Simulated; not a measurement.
# EuCl2, PBE +U: a self-consistent calculation at fixed positions

Program: an electronic-structure code (development build), plane waves with its own PAW datasets. The cell is a known structure type with other elements put in, at an estimated volume. It was generated, and needn't be a real material.

## Input

Lengths are in Å, energies in eV and positions fractional. Keys for the starting density, mixing and convergence are left out.

```yaml
crystal:
  lattice:
    - [0.0, 3.49763554, 3.49763554]
    - [3.49763554, 0.0, 3.49763554]
    - [3.49763554, 3.49763554, 0.0]
  atoms:
    - { symbol: Eu, position: [0.0, 0.0, 0.0], spin: 7.0 }
    - { symbol: Cl, position: [0.25, 0.25, 0.25] }
    - { symbol: Cl, position: [0.75, 0.75, 0.75] }
kpoints:
  mp_grid: { grid: [5, 5, 5], shift: [0.0, 0.0, 0.0] }
magnetization:
  spin_polarized: true
scf:
  occupations: { method: fermi_dirac, width: 0.013 }
hamiltonian:
  pseudopotentials: { kind: paw }
  xc: pbe
  hubbard:
    projectors: all-electron-ortho-atomic
    sites: [{ species: Eu, l: f, u_eff: 3.39 }]
basis:
  ecutwfc: 420
```

## Result

- Free energy: -10932.5741 eV per cell, -3644.1914 eV per atom (its zero depends on the PAW datasets)
- Energy extrapolated to zero smearing: -10932.5741 eV per cell
- Valence electrons: 31
- k-points at the start of the run: 10
- Spin: collinear
- Total spin moment of the cell: about 7.0 μB

Electrons near each atom are the smooth valence density's integral over a sphere (radii in Å: Eu 1.40, Cl 1.28). The spheres may overlap, only waves up to 11 Å⁻¹ are summed, and the values aren't ionic charges. The spin moments are the program's own, from other spheres that don't overlap.

| Atom | Electrons | Spin moment, μB |
|---|---|---|
| Eu 1 | 14.77 | 6.90 |
| Cl 2 | 6.25 | -0.01 |
| Cl 3 | 6.25 | -0.01 |

Eigenvalues of the Hubbard occupation matrices (spin up; spin down):

- Eu 1 4f: 1.00 1.00 1.00 1.00 1.00 1.00 1.00; 0.00 0.00 0.00 0.00 0.00 0.00 0.00

Long-wave Fourier components of the smooth valence density, as the integral over the cell of the density times exp(-iG·r), in electrons:

| h k l | d, Å | Re | Im |
|---|---|---|---|
| 0 0 1 | 4.039 | 12.0 | 0.00 |
| 0 1 0 | 4.039 | 12.0 | 0.00 |
| 1 0 0 | 4.039 | 12.0 | 0.00 |
| 1 1 1 | 4.039 | 12.0 | 0.00 |
| 0 1 1 | 3.498 | 2.42 | 0.00 |
| 1 0 1 | 3.498 | 2.42 | 0.00 |
| 1 1 0 | 3.498 | 2.42 | 0.00 |
| 0 1 -1 | 2.473 | 13.2 | 0.00 |
| 1 0 -1 | 2.473 | 13.2 | 0.00 |
| 1 1 2 | 2.473 | 13.2 | 0.00 |
| 1 2 1 | 2.473 | 13.2 | 0.00 |
| 1 -1 0 | 2.473 | 13.2 | 0.00 |
| 2 1 1 | 2.473 | 13.2 | 0.00 |
| 0 1 2 | 2.109 | 6.62 | 0.00 |

This state isn't known to be the ground state.
